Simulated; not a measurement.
# TaCuN2, HSE06: a self-consistent calculation at fixed positions

Program: an electronic-structure code (development build), plane waves with its own PAW datasets. The cell matches entry 4030363 of the Crystallography Open Database, at 1.003 times its volume per atom.

## Input

Lengths are in Å, energies in eV and positions fractional. Keys for the starting density, mixing and convergence are left out.

```yaml
crystal:
  lattice:
    - [3.138735, 0.0, 0.0]
    - [-1.569368, 2.718229, 0.0]
    - [0.0, -1.812149, 5.81774]
  atoms:
    - { symbol: Ta, position: [0.5, 0.0, 0.5] }
    - { symbol: Cu, position: [0.0, 0.0, 0.0], spin: 1.0 }
    - { symbol: "N", position: [0.119, 0.238, 0.357] }
    - { symbol: "N", position: [0.881, 0.762, 0.643] }
kpoints:
  mp_grid: { grid: [4, 4, 2], shift: [0, 0, 0] }
magnetization:
  spin_polarized: true
scf:
  occupations: { method: fermi_dirac }
hamiltonian:
  pseudopotentials: { kind: paw }
  xc: hse06
basis:
  ecutwfc: 420
```

## Result

The hybrid ran on the mesh above. Its free energy and density were then corrected to a 7×7×3 mesh, by adding the change that a PBE run showed between the two meshes.

- Free energy: -17325.7061 eV per cell, -4331.4265 eV per atom (its zero depends on the PAW datasets)
- Valence electrons: 42
- k-points at the start of the run: 14
- Spin: collinear, with every site's spin moment under 0.01 μB

Electrons near each atom are the smooth valence density's integral over a sphere (radii in Å: Ta 1.40, Cu 1.40, N 1.02). The spheres may overlap, only waves up to 11 Å⁻¹ are summed, and the values aren't ionic charges.

| Atom | Electrons |
|---|---|
| Ta 1 | 12.15 |
| Cu 2 | 18.37 |
| N 3 | 5.25 |
| N 4 | 5.25 |

Long-wave Fourier components of the smooth valence density, as its integral over the cell times exp(-iG·r), in electrons:

| h k l | d, Å | Re | Im |
|---|---|---|---|
| 0 0 1 | 5.818 | 1.34 | 0.00 |
| 0 0 2 | 2.909 | 19.1 | 0.00 |
| 0 1 -1 | 2.686 | 12.9 | 0.00 |
| 1 0 0 | 2.686 | 12.9 | 0.00 |
| 1 -1 0 | 2.686 | 12.9 | 0.00 |
| 0 1 0 | 2.595 | 19.4 | 0.00 |
| 1 0 -1 | 2.595 | 19.4 | 0.00 |
| 1 -1 1 | 2.595 | 19.4 | 0.00 |
| 0 1 -2 | 2.307 | 11.9 | 0.00 |
| 1 0 1 | 2.307 | 11.9 | 0.00 |
| 1 -1 -1 | 2.307 | 11.9 | 0.00 |
| 1 0 -2 | 2.145 | 4.14 | 0.00 |
| 1 -1 2 | 2.145 | 4.14 | 0.00 |
| 0 1 1 | 2.145 | 4.14 | 0.00 |

This state isn't known to be the ground state.
